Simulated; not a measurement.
# Yb3OSn, PBE: a self-consistent calculation at fixed positions

Program: an electronic-structure code (development build), plane waves with its own PAW datasets. The cell is a crystal's, with a point defect. It was generated, and needn't be a real material.

## Input

Lengths are in Å, energies in eV and positions fractional. Keys for the starting density, mixing and convergence are left out.

```yaml
crystal:
  lattice:
    - [4.810939, -0.014517, 0.024352]
    - [-0.014517, 4.71583, 0.016077]
    - [0.024352, 0.016077, 4.830431]
  atoms:
    - { symbol: Yb, position: [0.988846, 0.008309, 0.999055], spin: 1, spin_axis: [1.0, 0.0, 0.0] }
    - { symbol: O, position: [0.498619, 0.499471, 0.503363] }
    - { symbol: Yb, position: [0.991463, 0.502769, 0.524], spin: 1, spin_axis: [-0.5, 0.86602, 0.0] }
    - { symbol: Yb, position: [0.503717, 0.009746, 0.516958], spin: 1, spin_axis: [-0.49999, -0.86603, 0.0] }
    - { symbol: Sn, position: [0.506071, 0.50382, 0.999889] }
kpoints:
  mp_grid: { grid: [4, 4, 4], shift: [0.0, 0.0, 0.5] }
magnetization:
  noncollinear: true
  spin_orbit: false
scf:
  occupations: { method: methfessel_paxton, width: 0.0152 }
hamiltonian:
  pseudopotentials: { kind: paw }
  xc: pbe
basis:
  ecutwfc: 420
```

## Result

- Free energy: -47979.1974 eV per cell, -9595.8395 eV per atom (its zero depends on the PAW datasets)
- Energy extrapolated to zero smearing: -47979.1974 eV per cell
- Valence electrons: 92
- k-points at the start of the run: 32
- Spin: spinor wavefunctions, with every site's spin moment under 0.01 μB

Electrons near each atom are the smooth valence density's integral over a sphere (radii in Å: Yb 1.40, O 0.95, Sn 1.40). The spheres may overlap, only waves up to 11 Å⁻¹ are summed, and the values aren't ionic charges.

| Atom | Electrons |
|---|---|
| Yb 1 | 22.12 |
| O 2 | 5.66 |
| Yb 3 | 22.15 |
| Yb 4 | 22.17 |
| Sn 5 | 12.29 |

Long-wave Fourier components of the smooth valence density, as its integral over the cell times exp(-iG·r), in electrons:

| h k l | d, Å | Re | Im |
|---|---|---|---|
| 0 0 1 | 4.830 | -14.2 | 5.46 |
| 1 0 0 | 4.811 | 3.77 | 3.36 |
| 0 1 0 | 4.716 | 3.79 | -1.69 |
| 1 0 1 | 3.426 | 13.2 | 1.05 |
| 1 0 -1 | 3.391 | 13.5 | -0.50 |
| 0 1 1 | 3.386 | 13.2 | -0.68 |
| 1 -1 0 | 3.378 | -3.86 | 0.13 |
| 0 1 -1 | 3.363 | 13.0 | 0.86 |
| 1 1 0 | 3.357 | -3.72 | 0.67 |
| 1 1 1 | 2.772 | 49.8 | -4.82 |
| 1 -1 1 | 2.771 | 50.0 | -0.36 |
| 1 -1 -1 | 2.765 | 49.5 | 7.28 |
| 1 1 -1 | 2.741 | 49.5 | 2.81 |
| 0 0 2 | 2.415 | 52.4 | -7.22 |

This state isn't known to be the ground state.
